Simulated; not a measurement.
# S4Tl3Ta, r2SCAN: a self-consistent calculation at fixed positions

Program: an electronic-structure code (development build), plane waves with its own PAW datasets. The cell matches entry 2310548 of the Crystallography Open Database, at 1.026 times its volume per atom.

## Input

Lengths are in Å, energies in eV and positions fractional. Keys for the starting density, mixing and convergence are left out.

```yaml
crystal:
  lattice:
    - [-3.867285, 3.867285, 3.867285]
    - [3.867285, -3.867285, 3.867285]
    - [3.867285, 3.867285, -3.867285]
  atoms:
    - { symbol: S, position: [0.36, 0.36, 0.36] }
    - { symbol: S, position: [0.64, 0.0, 0.0] }
    - { symbol: S, position: [0.0, 0.0, 0.64] }
    - { symbol: S, position: [0.0, 0.64, 0.0] }
    - { symbol: Tl, position: [0.0, 0.5, 0.5] }
    - { symbol: Tl, position: [0.5, 0.0, 0.5] }
    - { symbol: Tl, position: [0.5, 0.5, 0.0] }
    - { symbol: Ta, position: [0.0, 0.0, 0.0] }
kpoints:
  mp_grid: { grid: [4, 4, 4], shift: [0.5, 0.5, 0.5] }
magnetization:
  spin_polarized: false
scf:
  occupations: { method: fermi_dirac }
  lower_state_search: "off"
hamiltonian:
  pseudopotentials: { kind: paw }
  xc: r2scan
basis:
  ecutwfc: 500
```

## Result

- Free energy: -47949.2352 eV per cell, -5993.6544 eV per atom (its zero depends on the PAW datasets)
- Energy extrapolated to zero smearing: -47949.2352 eV per cell
- Valence electrons: 76
- k-points at the start of the run: 6
- Spin: not polarised

Electrons near each atom are the smooth valence density's integral over a sphere (radii in Å: S 1.32, Tl 1.40, Ta 1.40). The spheres may overlap, only waves up to 11 Å⁻¹ are summed, and the values aren't ionic charges.

| Atom | Electrons |
|---|---|
| S 1 | 5.27 |
| S 2 | 5.27 |
| S 3 | 5.27 |
| S 4 | 5.27 |
| Tl 5 | 11.15 |
| Tl 6 | 11.15 |
| Tl 7 | 11.15 |
| Ta 8 | 11.04 |

Long-wave Fourier components of the smooth valence density, as its integral over the cell times exp(-iG·r), in electrons:

| h k l | d, Å | Re | Im |
|---|---|---|---|
| 0 0 1 | 5.469 | 3.19 | 0.00 |
| 0 1 0 | 5.469 | 3.19 | 0.00 |
| 0 1 -1 | 5.469 | 3.19 | 0.00 |
| 1 0 0 | 5.469 | 3.19 | 0.00 |
| 1 0 -1 | 5.469 | 3.19 | 0.00 |
| 1 -1 0 | 5.469 | 3.19 | 0.00 |
| 1 -1 -1 | 3.867 | 24.7 | 0.00 |
| 1 1 -1 | 3.867 | 24.7 | 0.00 |
| 1 -1 1 | 3.867 | 24.7 | 0.00 |
| 0 2 -1 | 3.158 | -1.88 | -7.32 |
| 1 0 -2 | 3.158 | -1.88 | 7.32 |
| 1 1 -2 | 3.158 | -1.88 | 7.32 |
| 1 -2 0 | 3.158 | -1.88 | 7.32 |
| 1 -2 1 | 3.158 | -1.88 | 7.32 |

This state isn't known to be the ground state.
